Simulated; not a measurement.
# MgPb3In, r2SCAN: a self-consistent calculation at fixed positions

Program: an electronic-structure code (development build), plane waves with its own PAW datasets. The cell is a known structure type with other elements put in, at an estimated volume. It was generated, and needn't be a real material.

## Input

Lengths are in Å, energies in eV and positions fractional. Keys for the starting density, mixing and convergence are left out.

```yaml
crystal:
  lattice:
    - [5.086887, 0.0, 0.0]
    - [0.0, 5.086887, 0.0]
    - [0.0, 0.0, 5.086887]
  atoms:
    - { symbol: Mg, position: [0.5, 0.5, 0.5] }
    - { symbol: Pb, position: [0.5, 0.5, 0.0] }
    - { symbol: Pb, position: [0.0, 0.5, 0.5] }
    - { symbol: Pb, position: [0.5, 0.0, 0.5] }
    - { symbol: In, position: [0.0, 0.0, 0.0] }
kpoints:
  mp_grid: { grid: [4, 4, 4], shift: [0.0, 0.0, 0.0] }
magnetization:
  spin_polarized: false
scf:
  occupations: { method: fermi_dirac }
  lower_state_search: "off"
hamiltonian:
  pseudopotentials: { kind: paw }
  xc: r2scan
basis:
  ecutwfc: 500
```

## Result

- Free energy: -43297.8197 eV per cell, -8659.5639 eV per atom (its zero depends on the PAW datasets)
- Energy extrapolated to zero smearing: -43297.7805 eV per cell
- Valence electrons: 65
- k-points at the start of the run: 10
- Spin: not polarised

Electrons near each atom are the smooth valence density's integral over a sphere (radii in Å: Mg 1.40, Pb 1.40, In 1.40). The spheres may overlap, only waves up to 11 Å⁻¹ are summed, and the values aren't ionic charges.

| Atom | Electrons |
|---|---|
| Mg 1 | 9.75 |
| Pb 2 | 12.15 |
| Pb 3 | 12.15 |
| Pb 4 | 12.15 |
| In 5 | 11.31 |

Long-wave Fourier components of the smooth valence density, as its integral over the cell times exp(-iG·r), in electrons:

| h k l | d, Å | Re | Im |
|---|---|---|---|
| 0 0 1 | 5.087 | -9.14 | 0.00 |
| 0 1 0 | 5.087 | -9.14 | 0.00 |
| 1 0 0 | 5.087 | -9.14 | 0.00 |
| 0 1 1 | 3.597 | 7.54 | 0.00 |
| 0 1 -1 | 3.597 | 7.54 | 0.00 |
| 1 0 1 | 3.597 | 7.54 | 0.00 |
| 1 0 -1 | 3.597 | 7.54 | 0.00 |
| 1 1 0 | 3.597 | 7.54 | 0.00 |
| 1 -1 0 | 3.597 | 7.54 | 0.00 |
| 1 1 1 | 2.937 | 22.3 | 0.00 |
| 1 1 -1 | 2.937 | 22.3 | 0.00 |
| 1 -1 1 | 2.937 | 22.3 | 0.00 |
| 1 -1 -1 | 2.937 | 22.3 | 0.00 |
| 0 0 2 | 2.543 | 31.3 | 0.00 |

This state isn't known to be the ground state.
